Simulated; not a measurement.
# O3Sr2Cu, LDA: a self-consistent calculation at fixed positions

Program: an electronic-structure code (development build), plane waves with its own PAW datasets. The cell matches entry 1530992 of the Crystallography Open Database, at 1.004 times its volume per atom.

## Input

Lengths are in Å, energies in eV and positions fractional. Keys for the starting density, mixing and convergence are left out.

```yaml
crystal:
  lattice:
    - [0.0, 0.0, 3.507331]
    - [0.0, -3.920518, 0.0]
    - [6.365647, 1.960259, -1.753665]
  atoms:
    - { symbol: O, position: [0.0, 0.0, 0.0] }
    - { symbol: Sr, position: [0.3521, 0.8521, 0.7042] }
    - { symbol: Sr, position: [0.6479, 0.1479, 0.2958] }
    - { symbol: Cu, position: [0.0, 0.5, 0.0] }
    - { symbol: O, position: [0.1547, 0.6547, 0.3094] }
    - { symbol: O, position: [0.8453, 0.3453, 0.6906] }
kpoints:
  mp_grid: { grid: [5, 5, 3], shift: [0.5, 0.5, 0.0] }
magnetization:
  spin_polarized: false
scf:
  occupations: { method: fermi_dirac, width: 0.1002 }
  lower_state_search: "off"
hamiltonian:
  pseudopotentials: { kind: paw }
  xc: lda
basis:
  ecutwfc: 420
```

## Result

- Free energy: -15115.7621 eV per cell, -2519.2937 eV per atom (its zero depends on the PAW datasets)
- Energy extrapolated to zero smearing: -15115.7400 eV per cell
- Valence electrons: 57
- k-points at the start of the run: 38
- Spin: not polarised

Electrons near each atom are the smooth valence density's integral over a sphere (radii in Å: O 0.95, Sr 1.40, Cu 1.40). The spheres may overlap, only waves up to 11 Å⁻¹ are summed, and the values aren't ionic charges.

| Atom | Electrons |
|---|---|
| O 1 | 5.63 |
| Sr 2 | 8.15 |
| Sr 3 | 8.15 |
| Cu 4 | 19.09 |
| O 5 | 5.59 |
| O 6 | 5.59 |

Long-wave Fourier components of the smooth valence density, as its integral over the cell times exp(-iG·r), in electrons:

| h k l | d, Å | Re | Im |
|---|---|---|---|
| 0 0 1 | 6.366 | 14.6 | 0.00 |
| 0 1 0 | 3.747 | -9.35 | 0.00 |
| 0 1 -1 | 3.747 | -9.35 | 0.00 |
| 1 0 0 | 3.381 | 19.1 | 0.00 |
| 1 0 -1 | 3.381 | 19.1 | 0.00 |
| 0 0 2 | 3.183 | 4.10 | 0.00 |
| 0 1 1 | 2.880 | -9.53 | 0.00 |
| 0 1 -2 | 2.880 | -9.53 | 0.00 |
| 1 0 1 | 2.704 | 17.4 | 0.00 |
| 1 0 -2 | 2.704 | 17.4 | 0.00 |
| 1 1 -1 | 2.614 | -25.4 | 0.00 |
| 1 -1 0 | 2.614 | -25.4 | 0.00 |
| 1 1 0 | 2.418 | -4.42 | 0.00 |
| 1 1 -2 | 2.418 | -4.42 | 0.00 |

This state isn't known to be the ground state.
